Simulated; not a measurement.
# O8Er4Li4, r2SCAN: a self-consistent calculation at fixed positions

Program: an electronic-structure code (development build), plane waves with its own PAW datasets. The cell matches entry 4002496 of the Crystallography Open Database, at 1.010 times its volume per atom. It carries a charge of -2 e.

## Input

Lengths are in Å, energies in eV and positions fractional. Keys for the starting density, mixing and convergence are left out.

```yaml
crystal:
  lattice:
    - [6.09709867, 0.0, 0.0]
    - [0.0, 6.1829945, 0.0]
    - [-2.9448823, 0.0, 5.42853611]
  atoms:
    - { symbol: O, position: [0.4555, 0.3924, 0.2617] }
    - { symbol: O, position: [0.5445, 0.8924, 0.2383] }
    - { symbol: O, position: [0.5445, 0.6076, 0.7383] }
    - { symbol: O, position: [0.4555, 0.1076, 0.7617] }
    - { symbol: O, position: [0.9921, 0.1645, 0.1672] }
    - { symbol: O, position: [0.0079, 0.6645, 0.3328] }
    - { symbol: O, position: [0.0079, 0.8355, 0.8328] }
    - { symbol: O, position: [0.9921, 0.3355, 0.6672] }
    - { symbol: Er, position: [0.2376, 0.1311, 0.9851] }
    - { symbol: Er, position: [0.7624, 0.6311, 0.5149] }
    - { symbol: Er, position: [0.7624, 0.8689, 0.0149] }
    - { symbol: Er, position: [0.2376, 0.3689, 0.4851] }
    - { symbol: Li, position: [0.284, 0.649, 0.052] }
    - { symbol: Li, position: [0.716, 0.149, 0.448] }
    - { symbol: Li, position: [0.716, 0.351, 0.948] }
    - { symbol: Li, position: [0.284, 0.851, 0.552] }
kpoints:
  mp_grid: { grid: [4, 3, 4], shift: [0.5, 0.5, 0.5] }
magnetization:
  spin_polarized: false
scf:
  occupations: { method: fermi_dirac }
  lower_state_search: standard
hamiltonian:
  pseudopotentials: { kind: paw }
  xc: r2scan
total_charge: -2
basis:
  ecutwfc: 500
```

## Result

- Free energy: -53760.9123 eV per cell, -3360.0570 eV per atom (its zero depends on the PAW datasets)
- Energy extrapolated to zero smearing: -53760.1945 eV per cell
- Valence electrons: 150
- k-points at the start of the run: 16
- Spin: not polarised

Electrons near each atom are the smooth valence density's integral over a sphere (radii in Å: O 0.95, Er 1.40, Li 1.40). The spheres may overlap, only waves up to 11 Å⁻¹ are summed, and the values aren't ionic charges.

| Atom | Electrons |
|---|---|
| O 1 | 5.76 |
| O 2 | 5.76 |
| O 3 | 5.76 |
| O 4 | 5.76 |
| O 5 | 5.78 |
| O 6 | 5.78 |
| O 7 | 5.78 |
| O 8 | 5.78 |
| Er 9 | 20.36 |
| Er 10 | 20.36 |
| Er 11 | 20.36 |
| Er 12 | 20.36 |
| Li 13 | 3.28 |
| Li 14 | 3.28 |
| Li 15 | 3.28 |
| Li 16 | 3.28 |

Long-wave Fourier components of the smooth valence density, as the integral over the cell of the density times exp(-iG·r), in electrons:

| h k l | d, Å | Re | Im |
|---|---|---|---|
| 1 0 0 | 5.359 | 4.68 | 0.00 |
| 0 1 1 | 4.079 | 48.3 | 0.00 |
| 0 1 -1 | 4.079 | 48.3 | 0.00 |
| 1 1 0 | 4.050 | -46.0 | 0.00 |
| 1 -1 0 | 4.050 | 46.0 | 0.00 |
| 1 1 -1 | 4.012 | -2.12 | 0.00 |
| 1 -1 -1 | 4.012 | -2.12 | 0.00 |
| 0 2 0 | 3.091 | -11.8 | 0.00 |
| 1 0 -2 | 3.086 | 3.64 | 0.00 |
| 1 1 1 | 2.799 | 16.4 | 0.00 |
| 1 -1 1 | 2.799 | 16.4 | 0.00 |
| 1 1 -2 | 2.761 | -18.0 | 0.00 |
| 1 -1 -2 | 2.761 | 18.0 | 0.00 |
| 2 1 -1 | 2.734 | -21.5 | 0.00 |

This state isn't known to be the ground state. Spin polarisation was switched off, and a magnetic state may lie much lower.
